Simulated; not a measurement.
# B2Tm2Cu2, PBEsol: a self-consistent calculation at fixed positions

Program: an electronic-structure code (development build), plane waves with its own PAW datasets. The cell is a known structure type with other elements put in, then strained and with its atoms displaced. It was generated, and needn't be a real material.

## Input

Lengths are in Å, energies in eV and positions fractional. Keys for the starting density, mixing and convergence are left out.

```yaml
crystal:
  lattice:
    - [3.978662, -0.038939, 0.004289]
    - [-2.023053, 3.429481, 0.099535]
    - [0.00744, 0.20369, 6.800599]
  atoms:
    - { symbol: B, position: [0.373132, 0.638234, 0.740535] }
    - { symbol: B, position: [0.689266, 0.298588, 0.22746] }
    - { symbol: Tm, position: [0.956603, 0.983992, 0.979115] }
    - { symbol: Tm, position: [0.1093, 0.017033, 0.491992] }
    - { symbol: Cu, position: [0.402512, 0.714796, 0.25469] }
    - { symbol: Cu, position: [0.586102, 0.320249, 0.778129] }
kpoints:
  mp_grid: { grid: [5, 5, 3], shift: [0.5, 0.0, 0.0] }
magnetization:
  spin_polarized: false
scf:
  occupations: { method: fermi_dirac, width: 0.0901 }
  lower_state_search: "off"
hamiltonian:
  pseudopotentials: { kind: paw }
  xc: pbesol
basis:
  ecutwfc: 420
```

## Result

- Free energy: -39072.2358 eV per cell, -6512.0393 eV per atom (its zero depends on the PAW datasets)
- Energy extrapolated to zero smearing: -39071.9400 eV per cell
- Valence electrons: 90
- k-points at the start of the run: 38
- Spin: not polarised

Electrons near each atom are the smooth valence density's integral over a sphere (radii in Å: B 1.15, Tm 1.40, Cu 1.40). The spheres may overlap, only waves up to 11 Å⁻¹ are summed, and the values aren't ionic charges.

| Atom | Electrons |
|---|---|
| B 1 | 2.70 |
| B 2 | 2.53 |
| Tm 3 | 21.07 |
| Tm 4 | 20.96 |
| Cu 5 | 18.83 |
| Cu 6 | 19.03 |

Long-wave Fourier components of the smooth valence density, as its integral over the cell times exp(-iG·r), in electrons:

| h k l | d, Å | Re | Im |
|---|---|---|---|
| 0 0 1 | 6.792 | 2.70 | 1.44 |
| 1 -1 0 | 3.465 | 22.2 | -6.88 |
| 1 0 0 | 3.406 | 1.80 | -6.75 |
| 0 1 0 | 3.405 | 22.1 | 0.68 |
| 0 0 2 | 3.396 | 0.13 | 11.6 |
| 1 -1 -1 | 3.122 | -23.0 | 1.72 |
| 0 1 1 | 3.119 | 23.7 | -1.95 |
| 1 0 1 | 3.085 | -13.6 | 16.8 |
| 1 -1 1 | 3.052 | 26.8 | 14.8 |
| 1 0 -1 | 3.006 | 15.5 | 15.5 |
| 0 1 -1 | 2.974 | -25.6 | 2.45 |
| 0 1 2 | 2.480 | 39.0 | 1.37 |
| 1 -1 -2 | 2.460 | 27.6 | -9.65 |
| 1 0 2 | 2.445 | 43.6 | -3.91 |

This state isn't known to be the ground state.
